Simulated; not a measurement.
# S4Si4I4, a composed functional: a self-consistent calculation at fixed positions

Program: an electronic-structure code (development build), plane waves with its own PAW datasets. The cell is a known structure type with other elements put in, at an estimated volume. It was generated, and needn't be a real material.

## Input

Lengths are in Å, energies in eV and positions fractional. Keys for the starting density, mixing and convergence are left out.

```yaml
crystal:
  lattice:
    - [8.228792, 0.0, 0.0]
    - [0.0, 9.783763, 0.0]
    - [0.0, 0.0, 3.959865]
  atoms:
    - { symbol: S, position: [0.8404, 0.0498, 0.25] }
    - { symbol: S, position: [0.1596, 0.9502, 0.75] }
    - { symbol: S, position: [0.3404, 0.4502, 0.25] }
    - { symbol: S, position: [0.6596, 0.5498, 0.75] }
    - { symbol: Si, position: [0.1189, 0.1243, 0.25] }
    - { symbol: Si, position: [0.8811, 0.8757, 0.75] }
    - { symbol: Si, position: [0.6189, 0.3757, 0.25] }
    - { symbol: Si, position: [0.3811, 0.6243, 0.75] }
    - { symbol: I, position: [0.508, 0.8276, 0.25] }
    - { symbol: I, position: [0.492, 0.1724, 0.75] }
    - { symbol: I, position: [0.008, 0.6724, 0.25] }
    - { symbol: I, position: [0.992, 0.3276, 0.75] }
kpoints:
  mp_grid: { grid: [3, 2, 5], shift: [0.5, 0.5, 0.0] }
magnetization:
  spin_polarized: false
scf:
  occupations: { method: fermi_dirac, width: 0.0196 }
  lower_state_search: "off"
hamiltonian:
  pseudopotentials: { kind: paw }
  xc:
    exchange: { pbe: { weight: 1.0, kappa: 1.177, mu: 0.2684 } }
    correlation: pbesol
basis:
  ecutwfc: 420
```

## Result

- Free energy: -36561.8035 eV per cell, -3046.8170 eV per atom (its zero depends on the PAW datasets)
- Energy extrapolated to zero smearing: -36561.7921 eV per cell
- Valence electrons: 108
- k-points at the start of the run: 6
- Spin: not polarised

Electrons near each atom are the smooth valence density's integral over a sphere (radii in Å: S 1.32, Si 1.40, I 1.40). The spheres may overlap, only waves up to 11 Å⁻¹ are summed, and the values aren't ionic charges.

| Atom | Electrons |
|---|---|
| S 1 | 5.19 |
| S 2 | 5.19 |
| S 3 | 5.19 |
| S 4 | 5.19 |
| Si 5 | 2.83 |
| Si 6 | 2.83 |
| Si 7 | 2.83 |
| Si 8 | 2.83 |
| I 9 | 15.03 |
| I 10 | 15.03 |
| I 11 | 15.03 |
| I 12 | 15.03 |

Long-wave Fourier components of the smooth valence density, as its integral over the cell times exp(-iG·r), in electrons:

| h k l | d, Å | Re | Im |
|---|---|---|---|
| 1 1 0 | 6.298 | -11.6 | 0.00 |
| 1 -1 0 | 6.298 | -11.6 | 0.00 |
| 0 2 0 | 4.892 | -16.4 | 0.00 |
| 1 2 0 | 4.205 | 0.57 | 0.00 |
| 1 -2 0 | 4.205 | -0.57 | 0.00 |
| 2 0 0 | 4.114 | 44.1 | 0.00 |
| 2 1 0 | 3.793 | 3.61 | 0.00 |
| 2 -1 0 | 3.793 | -3.61 | 0.00 |
| 0 1 1 | 3.671 | 33.0 | 0.00 |
| 0 1 -1 | 3.671 | -33.0 | 0.00 |
| 1 1 1 | 3.352 | 8.49 | 0.00 |
| 1 1 -1 | 3.352 | -8.49 | 0.00 |
| 1 -1 1 | 3.352 | 8.49 | 0.00 |
| 1 -1 -1 | 3.352 | -8.49 | 0.00 |

This state isn't known to be the ground state.
